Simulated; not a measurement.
# Fe2Si2Pr, r2SCAN with spin-orbit coupling: a self-consistent calculation at fixed positions

Program: an electronic-structure code (development build), plane waves with its own PAW datasets. The cell is a known structure type with other elements put in, at an estimated volume. It was generated, and needn't be a real material.

## Input

Lengths are in Å, energies in eV and positions fractional. Keys for the starting density, mixing and convergence are left out.

```yaml
crystal:
  lattice:
    - [0.0, 3.979288, 0.0]
    - [3.979288, 0.0, 0.0]
    - [1.989644, 1.989644, -5.27114]
  atoms:
    - { symbol: Fe, position: [0.75, 0.25, 0.5], spin: 4, spin_axis: [0.33299, 0.33299, -0.88218] }
    - { symbol: Fe, position: [0.25, 0.75, 0.5], spin: 4, spin_axis: [0.33299, 0.33299, -0.88218] }
    - { symbol: Si, position: [0.375, 0.375, 0.25] }
    - { symbol: Si, position: [0.625, 0.625, 0.75] }
    - { symbol: Pr, position: [0.0, 0.0, 0.0], spin: 2, spin_axis: [0.33299, 0.33299, -0.88218] }
kpoints:
  mp_grid: { grid: [5, 5, 4], shift: [0.5, 0.5, 0.5] }
magnetization:
  noncollinear: true
  spin_orbit: true
scf:
  occupations: { method: fermi_dirac }
hamiltonian:
  pseudopotentials: { kind: paw_fr }
  xc: r2scan
basis:
  ecutwfc: 500
```

## Result

- Free energy: -17182.9742 eV per cell, -3436.5948 eV per atom (its zero depends on the PAW datasets)
- Energy extrapolated to zero smearing: -17182.9157 eV per cell
- Valence electrons: 53
- k-points at the start of the run: 30
- Spin: spinor wavefunctions
- Total spin moment of the cell: about (1.0, 1.0, -2.6) μB

Electrons near each atom are the smooth valence density's integral over a sphere (radii in Å: Fe 1.40, Si 1.40, Pr 1.40). The spheres may overlap, only waves up to 11 Å⁻¹ are summed, and the values aren't ionic charges. The spin moments are the program's own, under a smooth weight round each atom that overlaps its neighbours', so an atom can show some of a neighbour's spin and they needn't add up to the total.

| Atom | Electrons | Spin moment (x, y, z), μB |
|---|---|---|
| Fe 1 | 15.79 | 0.84, 0.84, -2.21 |
| Fe 2 | 15.79 | 0.84, 0.84, -2.21 |
| Si 3 | 3.68 | -0.01, -0.01, 0.02 |
| Si 4 | 3.68 | -0.01, -0.01, 0.02 |
| Pr 5 | 10.45 | -0.62, -0.62, 1.66 |

Long-wave Fourier components of the smooth valence density, as its integral over the cell times exp(-iG·r), in electrons:

| h k l | d, Å | Re | Im |
|---|---|---|---|
| 0 0 1 | 5.271 | -18.8 | 0.00 |
| 0 1 0 | 3.723 | 4.77 | 0.00 |
| 0 1 1 | 3.723 | 4.77 | 0.00 |
| 1 0 0 | 3.723 | 4.77 | 0.00 |
| 1 0 1 | 3.723 | 4.77 | 0.00 |
| 1 1 1 | 2.814 | -15.2 | 0.00 |
| 1 -1 0 | 2.814 | -15.2 | 0.00 |
| 0 0 2 | 2.636 | 24.0 | 0.00 |
| 0 1 2 | 2.634 | 5.54 | 0.00 |
| 0 1 -1 | 2.634 | 5.53 | 0.00 |
| 1 0 2 | 2.634 | 5.54 | 0.00 |
| 1 0 -1 | 2.634 | 5.53 | 0.00 |
| 1 1 0 | 2.482 | 24.2 | 0.00 |
| 1 1 2 | 2.482 | 24.2 | 0.00 |

This state isn't known to be the ground state. An open f shell has many self-consistent states, and a run often ends in a higher one.
